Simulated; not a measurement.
# Zr2Si2O7, r2SCAN: a self-consistent calculation at fixed positions

Program: an electronic-structure code (development build), plane waves with its own PAW datasets. The cell is a known structure type with other elements put in, then strained and with its atoms displaced. It was generated, and needn't be a real material.

## Input

Lengths are in Å, energies in eV and positions fractional. Keys for the starting density, mixing and convergence are left out.

```yaml
crystal:
  lattice:
    - [3.346517, 4.361673, 0.003214]
    - [3.337326, -4.354629, 0.005527]
    - [0.964378, 0.002221, -4.512401]
  atoms:
    - { symbol: Zr, position: [0.305994, 0.689651, 0.008732] }
    - { symbol: Zr, position: [0.696617, 0.306819, 0.991917] }
    - { symbol: Si, position: [0.234887, 0.242091, 0.593029] }
    - { symbol: Si, position: [0.787861, 0.795727, 0.397945] }
    - { symbol: O, position: [0.996797, 0.99989, 0.509428] }
    - { symbol: O, position: [0.370067, 0.371278, 0.272669] }
    - { symbol: O, position: [0.602744, 0.610901, 0.728512] }
    - { symbol: O, position: [0.382547, 0.080643, 0.766681] }
    - { symbol: O, position: [0.91911, 0.613878, 0.214836] }
    - { symbol: O, position: [0.614405, 0.913993, 0.229218] }
    - { symbol: O, position: [0.084106, 0.384971, 0.783416] }
kpoints:
  mp_grid: { grid: [4, 4, 4], shift: [0.0, 0.0, 0.5] }
magnetization:
  spin_polarized: false
scf:
  occupations: { method: gaussian, width: 0.123 }
  lower_state_search: "off"
hamiltonian:
  pseudopotentials: { kind: paw }
  xc: r2scan
basis:
  ecutwfc: 500
```

## Result

- Free energy: -13661.9997 eV per cell, -1242.0000 eV per atom (its zero depends on the PAW datasets)
- Energy extrapolated to zero smearing: -13661.9714 eV per cell
- Valence electrons: 74
- k-points at the start of the run: 32
- Spin: not polarised

Electrons near each atom are the smooth valence density's integral over a sphere (radii in Å: Zr 1.40, Si 1.40, O 0.95). The spheres may overlap, only waves up to 11 Å⁻¹ are summed, and the values aren't ionic charges.

| Atom | Electrons |
|---|---|
| Zr 1 | 10.18 |
| Zr 2 | 10.12 |
| Si 3 | 7.87 |
| Si 4 | 7.54 |
| O 5 | 6.00 |
| O 6 | 5.99 |
| O 7 | 5.88 |
| O 8 | 5.94 |
| O 9 | 5.91 |
| O 10 | 5.98 |
| O 11 | 5.98 |

Long-wave Fourier components of the smooth valence density, as its integral over the cell times exp(-iG·r), in electrons:

| h k l | d, Å | Re | Im |
|---|---|---|---|
| 1 0 0 | 5.235 | -6.65 | -0.77 |
| 0 1 0 | 5.225 | -6.96 | -0.50 |
| 0 0 1 | 4.514 | 9.82 | 0.24 |
| 1 -1 0 | 4.358 | 0.69 | 0.89 |
| 1 0 1 | 3.741 | -2.40 | -0.16 |
| 0 1 1 | 3.736 | -3.20 | 0.09 |
| 1 1 0 | 3.269 | -2.30 | 0.50 |
| 1 0 -1 | 3.167 | -12.4 | 0.48 |
| 0 1 -1 | 3.166 | -15.2 | 0.31 |
| 1 -1 1 | 3.136 | -17.3 | 0.31 |
| 1 -1 -1 | 3.134 | -18.2 | -0.21 |
| 1 1 1 | 2.955 | 18.0 | 1.12 |
| 2 -1 0 | 2.657 | 5.32 | -0.88 |
| 1 -2 0 | 2.653 | 6.17 | -0.01 |

This state isn't known to be the ground state.
